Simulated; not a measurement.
# Yb2N2, LDA +U: a self-consistent calculation at fixed positions

Program: an electronic-structure code (development build), plane waves with its own PAW datasets. The cell is a known structure type with other elements put in, at an estimated volume. It was generated, and needn't be a real material.

## Input

Lengths are in Å, energies in eV and positions fractional. Keys for the starting density, mixing and convergence are left out.

```yaml
crystal:
  lattice:
    - [2.39479681, 2.39479681, 0.0]
    - [-2.39479681, 2.39479681, 0.0]
    - [0.0, 0.0, 4.78959363]
  atoms:
    - { symbol: Yb, position: [0.0, 0.0, 0.0], spin: 1.0 }
    - { symbol: Yb, position: [0.5, 0.5, 0.5], spin: 1.0 }
    - { symbol: "N", position: [0.0, 0.0, 0.5] }
    - { symbol: "N", position: [0.5, 0.5, 0.0] }
kpoints:
  mp_grid: { grid: [5, 5, 4], shift: [0.0, 0.0, 0.0] }
magnetization:
  spin_polarized: true
scf:
  occupations: { method: fermi_dirac }
hamiltonian:
  pseudopotentials: { kind: paw }
  xc: lda
  hubbard:
    projectors: all-electron-ortho-atomic
    sites: [{ species: Yb, l: f, u_eff: 4.7 }]
basis:
  ecutwfc: 420
```

## Result

- Free energy: -27873.1116 eV per cell, -6968.2779 eV per atom (its zero depends on the PAW datasets)
- Energy extrapolated to zero smearing: -27873.0792 eV per cell
- Valence electrons: 58
- k-points at the start of the run: 51 (the crystal's symmetry wasn't imposed)
- Spin: collinear
- Total spin moment of the cell: about 1.8 μB

Electrons near each atom are the smooth valence density's integral over a sphere (radii in Å: Yb 1.40, N 1.02). The spheres may overlap, only waves up to 11 Å⁻¹ are summed, and the values aren't ionic charges. The spin moments are the program's own, from other spheres that don't overlap.

| Atom | Electrons | Spin moment, μB |
|---|---|---|
| Yb 1 | 22.19 | 0.86 |
| Yb 2 | 22.19 | 0.86 |
| N 3 | 4.82 | 0.04 |
| N 4 | 4.82 | 0.04 |

Long-wave Fourier components of the smooth valence density, as its integral over the cell times exp(-iG·r), in electrons:

| h k l | d, Å | Re | Im |
|---|---|---|---|
| 0 1 1 | 2.765 | 24.5 | 0.00 |
| 0 1 -1 | 2.765 | 24.5 | 0.00 |
| 1 0 1 | 2.765 | 24.5 | 0.00 |
| 1 0 -1 | 2.765 | 24.5 | 0.00 |
| 0 0 2 | 2.395 | 33.4 | 0.00 |
| 1 1 0 | 2.395 | 33.4 | 0.00 |
| 1 -1 0 | 2.395 | 33.4 | 0.00 |
| 1 1 2 | 1.693 | 21.8 | 0.00 |
| 1 1 -2 | 1.693 | 21.8 | 0.00 |
| 1 -1 2 | 1.693 | 21.8 | 0.00 |
| 1 -1 -2 | 1.693 | 21.8 | 0.00 |
| 0 2 0 | 1.693 | 21.8 | 0.00 |
| 2 0 0 | 1.693 | 21.8 | 0.00 |
| 2 0 1 | 1.597 | -0.03 | 0.00 |

This state isn't known to be the ground state.
